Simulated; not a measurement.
# IrCs2F6, r2SCAN: a self-consistent calculation at fixed positions

Program: an electronic-structure code (development build), plane waves with its own PAW datasets. The cell is strained, with displaced atoms. It was generated, and needn't be a real material. It carries a charge of +2 e.

## Input

Lengths are in Å, energies in eV and positions fractional. Keys for the starting density, mixing and convergence are left out.

```yaml
crystal:
  lattice:
    - [6.327451, 0.005442, 0.063516]
    - [-3.159012, 5.475796, 0.035952]
    - [0.050963, 0.062733, 4.974043]
  atoms:
    - { symbol: Ir, position: [0.987291, 0.98572, 0.504684] }
    - { symbol: Cs, position: [0.660291, 0.327609, 0.198752] }
    - { symbol: Cs, position: [0.32248, 0.664488, 0.810246] }
    - { symbol: F, position: [0.126524, 0.276461, 0.275677] }
    - { symbol: F, position: [0.697734, 0.82639, 0.298187] }
    - { symbol: F, position: [0.153066, 0.853873, 0.305481] }
    - { symbol: F, position: [0.292663, 0.138257, 0.701472] }
    - { symbol: F, position: [0.84358, 0.681452, 0.724699] }
    - { symbol: F, position: [0.865035, 0.157193, 0.703245] }
kpoints:
  mp_grid: { grid: [4, 4, 4], shift: [0.0, 0.5, 0.5] }
magnetization:
  spin_polarized: false
scf:
  occupations: { method: fermi_dirac }
  lower_state_search: "off"
hamiltonian:
  pseudopotentials: { kind: paw }
  xc: r2scan
total_charge: 2
basis:
  ecutwfc: 500
```

## Result

- Free energy: -28190.4040 eV per cell, -3132.2671 eV per atom (its zero depends on the PAW datasets)
- Energy extrapolated to zero smearing: -28190.2062 eV per cell
- Valence electrons: 75
- k-points at the start of the run: 32
- Spin: not polarised

Electrons near each atom are the smooth valence density's integral over a sphere (radii in Å: Ir 1.40, Cs 1.40, F 0.96). The spheres may overlap, only waves up to 11 Å⁻¹ are summed, and the values aren't ionic charges.

| Atom | Electrons |
|---|---|
| Ir 1 | 16.22 |
| Cs 2 | 6.62 |
| Cs 3 | 6.62 |
| F 4 | 6.62 |
| F 5 | 6.62 |
| F 6 | 6.64 |
| F 7 | 6.61 |
| F 8 | 6.60 |
| F 9 | 6.64 |

Long-wave Fourier components of the smooth valence density, as the integral over the cell of the density times exp(-iG·r), in electrons:

| h k l | d, Å | Re | Im |
|---|---|---|---|
| 1 0 0 | 5.482 | 19.9 | 0.94 |
| 0 1 0 | 5.477 | 18.5 | 1.10 |
| 1 -1 0 | 5.475 | 18.9 | -1.21 |
| 0 0 1 | 4.972 | -19.1 | 0.39 |
| 1 0 1 | 3.739 | -15.1 | -0.07 |
| 0 1 1 | 3.728 | -15.9 | -1.64 |
| 1 -1 1 | 3.690 | -14.0 | 0.07 |
| 1 -1 -1 | 3.672 | -15.8 | 1.44 |
| 0 1 -1 | 3.637 | -16.4 | -0.63 |
| 1 0 -1 | 3.629 | -14.5 | -1.59 |
| 1 1 0 | 3.164 | 6.89 | -2.62 |
| 2 -1 0 | 3.163 | 7.02 | 3.18 |
| 1 -2 0 | 3.161 | 6.40 | -1.40 |
| 2 0 0 | 2.741 | -6.85 | 0.48 |

This state isn't known to be the ground state.
